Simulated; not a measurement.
# KRu2, r2SCAN: a self-consistent calculation at fixed positions

Program: an electronic-structure code (development build), plane waves with its own PAW datasets. The cell is a known structure type with other elements put in, at an estimated volume. It was generated, and needn't be a real material.

## Input

Lengths are in Å, energies in eV and positions fractional. Keys for the starting density, mixing and convergence are left out.

```yaml
crystal:
  lattice:
    - [0.0, 3.65563123, 0.0]
    - [3.65563123, 0.0, 0.0]
    - [1.82781511, 1.82781511, -4.56405683]
  atoms:
    - { symbol: K, position: [0.0, 0.0, 0.0] }
    - { symbol: Ru, position: [0.333, 0.333, 0.334] }
    - { symbol: Ru, position: [0.667, 0.667, 0.666] }
kpoints:
  mp_grid: { grid: [5, 5, 4], shift: [0.0, 0.0, 0.5] }
magnetization:
  spin_polarized: false
scf:
  occupations: { method: fermi_dirac }
  lower_state_search: "off"
hamiltonian:
  pseudopotentials: { kind: paw }
  xc: r2scan
basis:
  ecutwfc: 500
```

## Result

- Free energy: -13317.8893 eV per cell, -4439.2964 eV per atom (its zero depends on the PAW datasets)
- Energy extrapolated to zero smearing: -13317.7982 eV per cell
- Valence electrons: 41
- k-points at the start of the run: 30
- Spin: not polarised

Electrons near each atom are the smooth valence density's integral over a sphere (radii in Å: K 1.40, Ru 1.40). The spheres may overlap, only waves up to 11 Å⁻¹ are summed, and the values aren't ionic charges.

| Atom | Electrons |
|---|---|
| K 1 | 8.12 |
| Ru 2 | 14.75 |
| Ru 3 | 14.75 |

Long-wave Fourier components of the smooth valence density, as its integral over the cell times exp(-iG·r), in electrons:

| h k l | d, Å | Re | Im |
|---|---|---|---|
| 0 0 1 | 4.564 | -6.12 | 0.00 |
| 0 1 1 | 3.394 | -5.07 | 0.00 |
| 1 0 1 | 3.394 | -5.07 | 0.00 |
| 0 1 0 | 3.394 | -5.07 | 0.00 |
| 1 0 0 | 3.394 | -5.07 | 0.00 |
| 1 1 1 | 2.585 | 20.9 | 0.00 |
| 1 -1 0 | 2.585 | 20.9 | 0.00 |
| 0 1 2 | 2.339 | 18.4 | 0.00 |
| 0 1 -1 | 2.339 | 18.4 | 0.00 |
| 1 0 2 | 2.339 | 18.4 | 0.00 |
| 1 0 -1 | 2.339 | 18.4 | 0.00 |
| 0 0 2 | 2.282 | -3.07 | 0.00 |
| 1 1 2 | 2.249 | -3.30 | 0.00 |
| 1 -1 1 | 2.249 | -3.30 | 0.00 |

This state isn't known to be the ground state.
